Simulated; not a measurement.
# Si2Na4Mo8, RPBE: a self-consistent calculation at fixed positions

Program: an electronic-structure code (development build), plane waves with its own PAW datasets. The cell is a known structure type with other elements put in, at an estimated volume. It was generated, and needn't be a real material.

## Input

Lengths are in Å, energies in eV and positions fractional. Keys for the starting density, mixing and convergence are left out.

```yaml
crystal:
  lattice:
    - [3.63536933, 0.0, 0.0]
    - [0.0, 10.3686196, 0.0]
    - [-0.30584641, 0.0, 6.14363256]
  atoms:
    - { symbol: Si, position: [0.0, 0.0, 0.0] }
    - { symbol: Si, position: [0.0, 0.5, 0.5] }
    - { symbol: Na, position: [0.5128, 0.1826, 0.4272] }
    - { symbol: Na, position: [0.4872, 0.6826, 0.0728] }
    - { symbol: Na, position: [0.4872, 0.8174, 0.5728] }
    - { symbol: Na, position: [0.5128, 0.3174, 0.9272] }
    - { symbol: Mo, position: [0.5627, 0.4507, 0.2619] }
    - { symbol: Mo, position: [0.4373, 0.9507, 0.2381] }
    - { symbol: Mo, position: [0.4373, 0.5493, 0.7381] }
    - { symbol: Mo, position: [0.5627, 0.0493, 0.7619] }
    - { symbol: Mo, position: [0.0061, 0.1922, 0.1367] }
    - { symbol: Mo, position: [0.9939, 0.6922, 0.3633] }
    - { symbol: Mo, position: [0.9939, 0.8078, 0.8633] }
    - { symbol: Mo, position: [0.0061, 0.3078, 0.6367] }
kpoints:
  mp_grid: { grid: [5, 2, 3], shift: [0.0, 0.5, 0.0] }
magnetization:
  spin_polarized: false
scf:
  occupations: { method: gaussian, width: 0.0133 }
  lower_state_search: "off"
hamiltonian:
  pseudopotentials: { kind: paw }
  xc: rpbe
basis:
  ecutwfc: 420
```

## Result

- Free energy: -46909.4653 eV per cell, -3350.6761 eV per atom (its zero depends on the PAW datasets)
- Energy extrapolated to zero smearing: -46909.4643 eV per cell
- Valence electrons: 156
- k-points at the start of the run: 8
- Spin: not polarised

Electrons near each atom are the smooth valence density's integral over a sphere (radii in Å: Si 1.40, Na 1.40, Mo 1.40). The spheres may overlap, only waves up to 11 Å⁻¹ are summed, and the values aren't ionic charges.

| Atom | Electrons |
|---|---|
| Si 1 | 5.21 |
| Si 2 | 5.21 |
| Na 3 | 9.12 |
| Na 4 | 9.12 |
| Na 5 | 9.12 |
| Na 6 | 9.12 |
| Mo 7 | 12.67 |
| Mo 8 | 12.67 |
| Mo 9 | 12.67 |
| Mo 10 | 12.67 |
| Mo 11 | 12.72 |
| Mo 12 | 12.72 |
| Mo 13 | 12.72 |
| Mo 14 | 12.72 |

Long-wave Fourier components of the smooth valence density, as its integral over the cell times exp(-iG·r), in electrons:

| h k l | d, Å | Re | Im |
|---|---|---|---|
| 0 1 1 | 5.285 | 7.68 | 0.00 |
| 0 1 -1 | 5.285 | 7.68 | 0.00 |
| 0 2 0 | 5.184 | -12.5 | 0.00 |
| 0 2 1 | 3.962 | -6.90 | 0.00 |
| 0 2 -1 | 3.962 | 6.90 | 0.00 |
| 1 0 0 | 3.631 | -21.9 | 0.00 |
| 1 1 0 | 3.427 | 4.96 | 0.00 |
| 1 -1 0 | 3.427 | -4.96 | 0.00 |
| 0 0 2 | 3.072 | -16.9 | 0.00 |
| 1 1 -1 | 3.054 | 28.9 | 0.00 |
| 1 -1 -1 | 3.054 | 28.9 | 0.00 |
| 0 3 1 | 3.012 | 8.41 | 0.00 |
| 0 3 -1 | 3.012 | 8.41 | 0.00 |
| 1 2 0 | 2.974 | -25.9 | 0.00 |

This state isn't known to be the ground state.
